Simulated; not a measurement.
# Yb2Ge4Pd4, a composed functional: a self-consistent calculation at fixed positions

Program: an electronic-structure code (development build), plane waves with its own PAW datasets. The cell is a slab in vacuum. It was generated, and needn't be a real material.

## Input

Lengths are in Å, energies in eV and positions fractional. Keys for the starting density, mixing and convergence are left out.

```yaml
crystal:
  lattice:
    - [5.733871, 0.0, 0.0]
    - [1.672634, -4.08572, 0.0]
    - [0.0, 0.0, 15.378452]
  atoms:
    - { symbol: Yb, position: [0.158881, 0.901684, 0.125526] }
    - { symbol: Yb, position: [0.484932, 0.732234, 0.389991] }
    - { symbol: Ge, position: [0.529053, 0.226976, 0.230928] }
    - { symbol: Ge, position: [0.820846, 0.069474, 0.487764] }
    - { symbol: Ge, position: [0.797622, 0.605811, 0.032964] }
    - { symbol: Ge, position: [0.084404, 0.458474, 0.301469] }
    - { symbol: Pd, position: [0.58742, 0.209785, 0.070193] }
    - { symbol: Pd, position: [0.903423, 0.033872, 0.324441] }
    - { symbol: Pd, position: [0.74534, 0.623708, 0.199101] }
    - { symbol: Pd, position: [0.083451, 0.410661, 0.466052] }
kpoints:
  mp_grid: { grid: [4, 5, 1], shift: [0.5, 0.0, 0.0] }
magnetization:
  spin_polarized: false
scf:
  occupations: { method: gaussian, width: 0.0328 }
  lower_state_search: "off"
hamiltonian:
  pseudopotentials: { kind: paw }
  xc: { exchange: { rpbe: 0.48, slater: 0.52 }, correlation: lyp }
basis:
  ecutwfc: 420
```

## Result

- Free energy: -71726.4107 eV per cell, -7172.6411 eV per atom (its zero depends on the PAW datasets)
- Energy extrapolated to zero smearing: -71726.4071 eV per cell
- Valence electrons: 176
- k-points at the start of the run: 10
- Spin: not polarised

Electrons near each atom are the smooth valence density's integral over a sphere (radii in Å: Yb 1.40, Ge 1.40, Pd 1.40). The spheres may overlap, only waves up to 11 Å⁻¹ are summed, and the values aren't ionic charges.

| Atom | Electrons |
|---|---|
| Yb 1 | 21.93 |
| Yb 2 | 21.95 |
| Ge 3 | 13.16 |
| Ge 4 | 12.75 |
| Ge 5 | 12.79 |
| Ge 6 | 13.28 |
| Pd 7 | 17.31 |
| Pd 8 | 17.54 |
| Pd 9 | 17.49 |
| Pd 10 | 17.20 |

Long-wave Fourier components of the smooth valence density, as its integral over the cell times exp(-iG·r), in electrons:

| h k l | d, Å | Re | Im |
|---|---|---|---|
| 0 0 1 | 15.379 | -8.23 | -106 |
| 0 0 2 | 7.689 | 8.20 | -1.38 |
| 1 0 0 | 5.306 | 10.4 | 24.0 |
| 0 0 3 | 5.126 | -6.96 | -36.6 |
| 1 0 1 | 5.016 | -3.22 | 5.46 |
| 1 0 -1 | 5.016 | -23.7 | 9.72 |
| 1 0 2 | 4.367 | 7.28 | 7.30 |
| 1 0 -2 | 4.367 | 1.09 | 1.37 |
| 0 1 0 | 4.086 | 0.80 | 3.81 |
| 1 1 0 | 4.067 | 4.05 | -2.68 |
| 0 1 1 | 3.949 | 9.32 | 1.96 |
| 0 1 -1 | 3.949 | -3.49 | 5.28 |
| 1 1 1 | 3.932 | 0.90 | -1.75 |
| 1 1 -1 | 3.932 | 6.89 | 8.61 |

This state isn't known to be the ground state.
